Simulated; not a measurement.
# SBi2Te2, PBE: a self-consistent calculation at fixed positions

Program: an electronic-structure code (development build), plane waves with its own PAW datasets. The cell is disordered. It was generated, and needn't be a real material.

## Input

Lengths are in Å, energies in eV and positions fractional. Keys for the starting density, mixing and convergence are left out.

```yaml
crystal:
  lattice:
    - [6.266311, -0.582364, 0.043933]
    - [-0.449072, 5.598191, -0.422569]
    - [-1.19771, -0.651868, 4.983365]
  atoms:
    - { symbol: S, position: [0.35451, 0.757588, 0.374233] }
    - { symbol: Bi, position: [0.598797, 0.19987, 0.228208] }
    - { symbol: Bi, position: [0.88402, 0.784091, 0.460597] }
    - { symbol: Te, position: [0.056428, 0.152813, 0.072386] }
    - { symbol: Te, position: [0.34281, 0.383632, 0.702811] }
kpoints:
  mp_grid: { grid: [3, 4, 4], shift: [0.5, 0.5, 0.5] }
magnetization:
  spin_polarized: false
scf:
  occupations: { method: fermi_dirac }
  lower_state_search: "off"
hamiltonian:
  pseudopotentials: { kind: paw }
  xc: pbe
basis:
  ecutwfc: 420
```

## Result

- Free energy: -39653.8895 eV per cell, -7930.7779 eV per atom (its zero depends on the PAW datasets)
- Energy extrapolated to zero smearing: -39653.8344 eV per cell
- Valence electrons: 68
- k-points at the start of the run: 24
- Spin: not polarised

Electrons near each atom are the smooth valence density's integral over a sphere (radii in Å: S 1.32, Bi 1.40, Te 1.40). The spheres may overlap, only waves up to 11 Å⁻¹ are summed, and the values aren't ionic charges.

| Atom | Electrons |
|---|---|
| S 1 | 5.04 |
| Bi 2 | 12.66 |
| Bi 3 | 12.62 |
| Te 4 | 13.95 |
| Te 5 | 13.90 |

Long-wave Fourier components of the smooth valence density, as its integral over the cell times exp(-iG·r), in electrons:

| h k l | d, Å | Re | Im |
|---|---|---|---|
| 1 0 0 | 6.001 | 1.44 | -4.63 |
| 0 1 0 | 5.407 | 4.19 | -14.6 |
| 0 0 1 | 4.920 | -4.86 | -10.6 |
| 1 -1 0 | 4.540 | 18.5 | -0.33 |
| 1 0 -1 | 4.382 | -8.36 | -1.67 |
| 0 1 -1 | 4.129 | 7.89 | -5.02 |
| 1 1 0 | 3.641 | 2.05 | 15.1 |
| 1 1 -1 | 3.473 | 11.3 | -11.0 |
| 1 0 1 | 3.409 | 15.8 | -6.85 |
| 1 -1 -1 | 3.339 | 3.66 | -5.19 |
| 1 -1 1 | 3.334 | -6.42 | 20.2 |
| 0 1 1 | 3.290 | 4.72 | -29.6 |
| 2 0 0 | 3.001 | 6.22 | 5.40 |
| 2 -1 0 | 2.907 | 23.3 | -4.68 |

This state isn't known to be the ground state.
